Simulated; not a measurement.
# Na2Mn2Cl6, r2SCAN: a self-consistent calculation at fixed positions

Program: an electronic-structure code (development build), plane waves with its own PAW datasets. The cell is strained, with displaced atoms. It was generated, and needn't be a real material.

## Input

Lengths are in Å, energies in eV and positions fractional. Keys for the starting density, mixing and convergence are left out.

```yaml
crystal:
  lattice:
    - [6.818878, 0.049245, 0.022229]
    - [-3.366792, 5.796569, -0.032231]
    - [-3.374282, 1.892805, 6.341562]
  atoms:
    - { symbol: Na, position: [0.164806, 0.866511, 0.424941] }
    - { symbol: Na, position: [0.834811, 0.141486, 0.55325] }
    - { symbol: Mn, position: [0.328655, 0.639986, 0.017853] }
    - { symbol: Mn, position: [0.6584, 0.344734, 0.966225] }
    - { symbol: Cl, position: [0.444614, 0.948908, 0.223978] }
    - { symbol: Cl, position: [0.081069, 0.267308, 0.255051] }
    - { symbol: Cl, position: [0.716061, 0.561447, 0.237556] }
    - { symbol: Cl, position: [0.535218, 0.063756, 0.738801] }
    - { symbol: Cl, position: [0.948158, 0.70793, 0.779419] }
    - { symbol: Cl, position: [0.278397, 0.458141, 0.765222] }
kpoints:
  mp_grid: { grid: [3, 3, 3], shift: [0.0, 0.0, 0.0] }
magnetization:
  spin_polarized: false
scf:
  occupations: { method: fermi_dirac, width: 0.0637 }
  lower_state_search: "off"
hamiltonian:
  pseudopotentials: { kind: paw }
  xc: r2scan
basis:
  ecutwfc: 500
```

## Result

- Free energy: -17295.2890 eV per cell, -1729.5289 eV per atom (its zero depends on the PAW datasets)
- Energy extrapolated to zero smearing: -17295.1431 eV per cell
- Valence electrons: 90
- k-points at the start of the run: 14
- Spin: not polarised

Electrons near each atom are the smooth valence density's integral over a sphere (radii in Å: Na 1.40, Mn 1.40, Cl 1.28). The spheres may overlap, only waves up to 11 Å⁻¹ are summed, and the values aren't ionic charges.

| Atom | Electrons |
|---|---|
| Na 1 | 8.26 |
| Na 2 | 8.20 |
| Mn 3 | 13.83 |
| Mn 4 | 13.73 |
| Cl 5 | 6.21 |
| Cl 6 | 6.19 |
| Cl 7 | 6.19 |
| Cl 8 | 6.20 |
| Cl 9 | 6.20 |
| Cl 10 | 6.20 |

Long-wave Fourier components of the smooth valence density, as its integral over the cell times exp(-iG·r), in electrons:

| h k l | d, Å | Re | Im |
|---|---|---|---|
| 0 0 1 | 6.359 | 14.2 | 0.21 |
| 1 0 0 | 5.658 | -8.15 | -2.26 |
| 0 1 0 | 5.579 | -7.65 | -0.96 |
| 1 -1 -1 | 5.575 | -5.14 | 2.02 |
| 1 0 -1 | 5.026 | -14.3 | -0.08 |
| 1 -1 0 | 5.006 | -17.7 | -1.21 |
| 0 1 1 | 4.953 | -20.2 | -0.84 |
| 1 0 1 | 3.718 | -23.2 | -2.02 |
| 0 1 -1 | 3.703 | -27.0 | 3.49 |
| 1 -1 -2 | 3.679 | -25.3 | 1.42 |
| 2 -1 -1 | 3.409 | 23.4 | -0.53 |
| 1 1 0 | 3.394 | 23.2 | 1.56 |
| 1 -2 -1 | 3.352 | 25.0 | -3.39 |
| 1 -1 1 | 3.209 | -4.62 | -2.81 |

This state isn't known to be the ground state.
